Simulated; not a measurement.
# Ir6Cd2, a composed functional: a self-consistent calculation at fixed positions

Program: an electronic-structure code (development build), plane waves with its own PAW datasets. The cell is a known structure type with other elements put in, then strained and with its atoms displaced. It was generated, and needn't be a real material.

## Input

Lengths are in Å, energies in eV and positions fractional. Keys for the starting density, mixing and convergence are left out.

```yaml
crystal:
  lattice:
    - [-0.20765, 0.001258, 6.442222]
    - [4.720654, -3.399503, 3.053194]
    - [5.060244, 3.585827, -3.387593]
  atoms:
    - { symbol: Ir, position: [0.464508, 0.086587, 0.497835] }
    - { symbol: Ir, position: [0.996737, 0.968217, 0.537495] }
    - { symbol: Ir, position: [0.566596, 0.516624, 0.020854] }
    - { symbol: Ir, position: [0.923081, 0.558714, 0.93886] }
    - { symbol: Cd, position: [0.448439, 0.978621, 0.967335] }
    - { symbol: Ir, position: [0.527126, 0.441316, 0.499224] }
    - { symbol: Ir, position: [0.985472, 0.474035, 0.506098] }
    - { symbol: Cd, position: [0.007335, 0.033803, 0.061003] }
kpoints:
  mp_grid: { grid: [2, 2, 2], shift: [0, 0, 0] }
magnetization:
  spin_polarized: false
scf:
  occupations: { method: fermi_dirac }
hamiltonian:
  pseudopotentials: { kind: paw }
  xc:
    exchange: pbe
    correlation: pbe
    exx: [{ coeff: 0.394, omega: 0.965 }, { coeff: 0.079 }]
basis:
  ecutwfc: 420
```

## Result

The hybrid ran on the mesh above. Its free energy and density were then corrected to a 4×3×3 mesh, by adding the change that a PBE run showed between the two meshes.

- Free energy: -88123.1880 eV per cell, -11015.3985 eV per atom (its zero depends on the PAW datasets)
- Valence electrons: 142
- k-points at the start of the run: 8
- Spin: not polarised

Electrons near each atom are the smooth valence density's integral over a sphere (radii in Å: Ir 1.40, Cd 1.40). The spheres may overlap, only waves up to 11 Å⁻¹ are summed, and the values aren't ionic charges.

| Atom | Electrons |
|---|---|
| Ir 1 | 15.47 |
| Ir 2 | 15.35 |
| Ir 3 | 15.46 |
| Ir 4 | 15.37 |
| Cd 5 | 18.52 |
| Ir 6 | 15.42 |
| Ir 7 | 15.32 |
| Cd 8 | 18.45 |

Long-wave Fourier components of the smooth valence density, as its integral over the cell times exp(-iG·r), in electrons:

| h k l | d, Å | Re | Im |
|---|---|---|---|
| 0 0 1 | 5.784 | 3.75 | 4.28 |
| 0 1 0 | 5.580 | 5.44 | -6.77 |
| 1 0 -1 | 5.542 | -0.36 | 4.20 |
| 1 1 0 | 5.214 | -0.05 | -13.9 |
| 0 1 1 | 4.880 | 3.56 | 13.4 |
| 1 0 0 | 4.736 | 1.01 | 6.58 |
| 1 1 -1 | 4.725 | 0.14 | -12.9 |
| 1 0 -2 | 3.528 | -4.98 | 16.8 |
| 0 1 -1 | 3.491 | 11.3 | 16.4 |
| 1 -1 -1 | 3.439 | -2.52 | 13.2 |
| 1 1 1 | 3.360 | -1.28 | -32.6 |
| 1 2 0 | 3.275 | 6.20 | 0.46 |
| 2 1 -1 | 3.216 | 8.65 | 14.9 |
| 0 1 2 | 2.993 | -0.35 | -16.5 |

This state isn't known to be the ground state.
